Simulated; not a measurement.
# O2FeCs2, PBEsol with spin-orbit coupling: a self-consistent calculation at fixed positions

Program: an electronic-structure code (development build), plane waves with its own PAW datasets. The cell is a known structure type with other elements put in, then strained and with its atoms displaced. It was generated, and needn't be a real material.

## Input

Lengths are in Å, energies in eV and positions fractional. Keys for the starting density, mixing and convergence are left out.

```yaml
crystal:
  lattice:
    - [-0.013369, 4.050446, 0.019027]
    - [4.058406, -0.013369, -0.002737]
    - [2.027084, 1.986805, -6.98702]
  atoms:
    - { symbol: O, position: [0.129043, 0.154436, 0.739959] }
    - { symbol: O, position: [0.851023, 0.88839, 0.27366] }
    - { symbol: Fe, position: [0.022454, 0.002303, 0.996205], spin: 4, spin_axis: [-0.0033, 0.99998, 0.0047] }
    - { symbol: Cs, position: [0.340431, 0.327868, 0.31765] }
    - { symbol: Cs, position: [0.684544, 0.650668, 0.694262] }
kpoints:
  mp_grid: { grid: [5, 5, 3], shift: [0.0, 0.5, 0.0] }
magnetization:
  noncollinear: true
  spin_orbit: true
scf:
  occupations: { method: fermi_dirac }
hamiltonian:
  pseudopotentials: { kind: paw_fr }
  xc: pbesol
basis:
  ecutwfc: 420
```

## Result

- Free energy: -16750.2408 eV per cell, -3350.0482 eV per atom (its zero depends on the PAW datasets)
- Energy extrapolated to zero smearing: -16750.2016 eV per cell
- Valence electrons: 46
- k-points at the start of the run: 75
- Spin: spinor wavefunctions
- Total spin moment of the cell: about (0.0, 0.0, 3.8) μB

Electrons near each atom are the smooth valence density's integral over a sphere (radii in Å: O 0.95, Fe 1.40, Cs 1.40). The spheres may overlap, only waves up to 11 Å⁻¹ are summed, and the values aren't ionic charges. The spin moments are the program's own, under a smooth weight round each atom that overlaps its neighbours', so an atom can show some of a neighbour's spin and they needn't add up to the total.

| Atom | Electrons | Spin moment (x, y, z), μB |
|---|---|---|
| O 1 | 5.60 | 0.01, 0.00, 0.45 |
| O 2 | 5.53 | 0.00, 0.01, 0.30 |
| Fe 3 | 15.67 | 0.04, 0.01, 3.09 |
| Cs 4 | 6.74 | 0.00, 0.00, 0.01 |
| Cs 5 | 6.74 | 0.00, 0.00, 0.01 |

Long-wave Fourier components of the smooth valence density, as its integral over the cell times exp(-iG·r), in electrons:

| h k l | d, Å | Re | Im |
|---|---|---|---|
| 0 0 1 | 6.995 | 8.10 | 0.57 |
| 1 0 0 | 3.900 | 15.0 | -1.03 |
| 0 1 1 | 3.899 | 14.2 | -1.26 |
| 0 1 0 | 3.896 | 14.8 | -1.43 |
| 1 0 1 | 3.881 | 14.1 | -0.68 |
| 0 0 2 | 3.498 | -3.26 | 1.86 |
| 1 0 -1 | 3.072 | 9.94 | -2.91 |
| 0 1 2 | 3.063 | 10.2 | 1.93 |
| 0 1 -1 | 3.059 | 10.1 | 0.86 |
| 1 0 2 | 3.044 | 9.94 | -1.78 |
| 1 -1 0 | 2.876 | 24.9 | -0.45 |
| 1 1 1 | 2.857 | 24.8 | -2.70 |
| 1 -1 -1 | 2.667 | 7.24 | -1.65 |
| 1 -1 1 | 2.653 | 8.45 | -0.88 |

This state isn't known to be the ground state.
